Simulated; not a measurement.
# Mn4Bi4, PBE: a self-consistent calculation at fixed positions

Program: an electronic-structure code (development build), plane waves with its own PAW datasets. The cell is disordered. It was generated, and needn't be a real material.

## Input

Lengths are in Å, energies in eV and positions fractional. Keys for the starting density, mixing and convergence are left out.

```yaml
crystal:
  lattice:
    - [4.76315, 0.470345, 0.226989]
    - [-0.040412, 6.057402, 0.649793]
    - [0.655667, 0.753073, 7.465624]
  atoms:
    - { symbol: Mn, position: [0.292905, 0.147442, 0.014533] }
    - { symbol: Mn, position: [0.419576, 0.816768, 0.705131] }
    - { symbol: Mn, position: [0.844863, 0.286838, 0.372127] }
    - { symbol: Mn, position: [0.851298, 0.038615, 0.822073] }
    - { symbol: Bi, position: [0.531891, 0.739476, 0.25127] }
    - { symbol: Bi, position: [0.973647, 0.789703, 0.482124] }
    - { symbol: Bi, position: [0.293515, 0.336599, 0.609207] }
    - { symbol: Bi, position: [0.088342, 0.613693, 0.047609] }
kpoints:
  mp_grid: { grid: [4, 3, 3], shift: [0.5, 0.5, 0.5] }
magnetization:
  spin_polarized: false
scf:
  occupations: { method: fermi_dirac }
  lower_state_search: "off"
hamiltonian:
  pseudopotentials: { kind: paw }
  xc: pbe
basis:
  ecutwfc: 420
```

## Result

- Free energy: -65169.1012 eV per cell, -8146.1376 eV per atom (its zero depends on the PAW datasets)
- Energy extrapolated to zero smearing: -65168.6500 eV per cell
- Valence electrons: 120
- k-points at the start of the run: 18
- Spin: not polarised

Electrons near each atom are the smooth valence density's integral over a sphere (radii in Å: Mn 1.40, Bi 1.40). The spheres may overlap, only waves up to 11 Å⁻¹ are summed, and the values aren't ionic charges.

| Atom | Electrons |
|---|---|
| Mn 1 | 13.93 |
| Mn 2 | 14.02 |
| Mn 3 | 13.96 |
| Mn 4 | 13.94 |
| Bi 5 | 12.88 |
| Bi 6 | 12.89 |
| Bi 7 | 12.79 |
| Bi 8 | 12.85 |

Long-wave Fourier components of the smooth valence density, as the integral over the cell of the density times exp(-iG·r), in electrons:

| h k l | d, Å | Re | Im |
|---|---|---|---|
| 0 0 1 | 7.313 | -4.38 | 4.49 |
| 0 1 0 | 5.949 | 10.1 | 7.06 |
| 0 1 1 | 5.127 | 10.1 | 14.6 |
| 1 0 0 | 4.731 | 6.80 | -10.3 |
| 0 1 -1 | 4.231 | 5.37 | -18.7 |
| 1 0 1 | 4.224 | 8.77 | -15.7 |
| 1 1 0 | 3.834 | -3.06 | -0.62 |
| 1 1 1 | 3.766 | -23.4 | 4.23 |
| 1 0 -1 | 3.761 | -10.7 | -7.78 |
| 0 0 2 | 3.657 | 3.55 | 0.05 |
| 1 -1 0 | 3.584 | -2.44 | 13.9 |
| 0 1 2 | 3.425 | 2.92 | -1.37 |
| 1 -1 -1 | 3.245 | 7.67 | -11.1 |
| 1 -1 1 | 3.193 | -7.55 | 3.07 |

This state isn't known to be the ground state. Spin polarisation was switched off, and a magnetic state may lie much lower.
